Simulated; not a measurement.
# Na2Rb2I6, r2SCAN: a self-consistent calculation at fixed positions

Program: an electronic-structure code (development build), plane waves with its own PAW datasets. The cell is a slab in vacuum. It was generated, and needn't be a real material.

## Input

Lengths are in Å, energies in eV and positions fractional. Keys for the starting density, mixing and convergence are left out.

```yaml
crystal:
  lattice:
    - [7.77666, 0.0, 0.0]
    - [-3.577926, 7.929773, 0.0]
    - [0.0, 0.0, 22.346389]
  atoms:
    - { symbol: Na, position: [0.967033, 0.028939, 0.38037466] }
    - { symbol: Na, position: [0.253001, 0.634162, 0.54126267] }
    - { symbol: Rb, position: [0.948231, 0.952856, 0.60183726] }
    - { symbol: Rb, position: [0.56796, 0.323835, 0.46404898] }
    - { symbol: I, position: [0.387752, 0.368959, 0.61962535] }
    - { symbol: I, position: [0.467514, 0.008012, 0.59788583] }
    - { symbol: I, position: [0.184776, 0.889476, 0.43492434] }
    - { symbol: I, position: [0.078265, 0.293047, 0.46191173] }
    - { symbol: I, position: [0.961929, 0.537026, 0.59488042] }
    - { symbol: I, position: [0.555903, 0.711864, 0.47518839] }
kpoints:
  mp_grid: { grid: [3, 3, 1], shift: [0.5, 0.0, 0.0] }
magnetization:
  spin_polarized: false
scf:
  occupations: { method: cold, width: 0.0333 }
  lower_state_search: "off"
hamiltonian:
  pseudopotentials: { kind: paw }
  xc: r2scan
efield:
  axis: 3
  dipole_correction: true
basis:
  ecutwfc: 500
```

## Result

- Free energy: -54709.7232 eV per cell, -5470.9723 eV per atom (its zero depends on the PAW datasets)
- Energy extrapolated to zero smearing: -54709.7221 eV per cell
- Valence electrons: 138
- k-points at the start of the run: 5
- Spin: not polarised

Electrons near each atom are the smooth valence density's integral over a sphere (radii in Å: Na 1.40, Rb 1.40, I 1.40). The spheres may overlap, only waves up to 11 Å⁻¹ are summed, and the values aren't ionic charges.

| Atom | Electrons |
|---|---|
| Na 1 | 8.28 |
| Na 2 | 8.60 |
| Rb 3 | 7.43 |
| Rb 4 | 7.45 |
| I 5 | 14.97 |
| I 6 | 15.00 |
| I 7 | 15.11 |
| I 8 | 15.13 |
| I 9 | 15.14 |
| I 10 | 15.12 |

Long-wave Fourier components of the smooth valence density, as its integral over the cell times exp(-iG·r), in electrons:

| h k l | d, Å | Re | Im |
|---|---|---|---|
| 0 0 1 | 22.346 | -119 | 16.9 |
| 0 0 2 | 11.173 | 72.0 | -22.3 |
| 0 1 0 | 7.930 | 0.23 | 1.68 |
| 0 1 1 | 7.473 | 4.84 | -15.5 |
| 0 1 -1 | 7.473 | -2.41 | 8.22 |
| 0 0 3 | 7.449 | -17.7 | 11.7 |
| 1 0 0 | 7.088 | 1.69 | -26.8 |
| 1 -1 0 | 6.873 | 3.32 | 1.76 |
| 1 0 1 | 6.757 | 1.39 | 11.9 |
| 1 0 -1 | 6.757 | -3.39 | 34.7 |
| 1 -1 1 | 6.569 | 4.62 | -12.5 |
| 1 -1 -1 | 6.569 | -7.13 | 4.59 |
| 0 1 2 | 6.467 | -9.16 | 25.6 |
| 0 1 -2 | 6.467 | -0.95 | -9.94 |

This state isn't known to be the ground state.
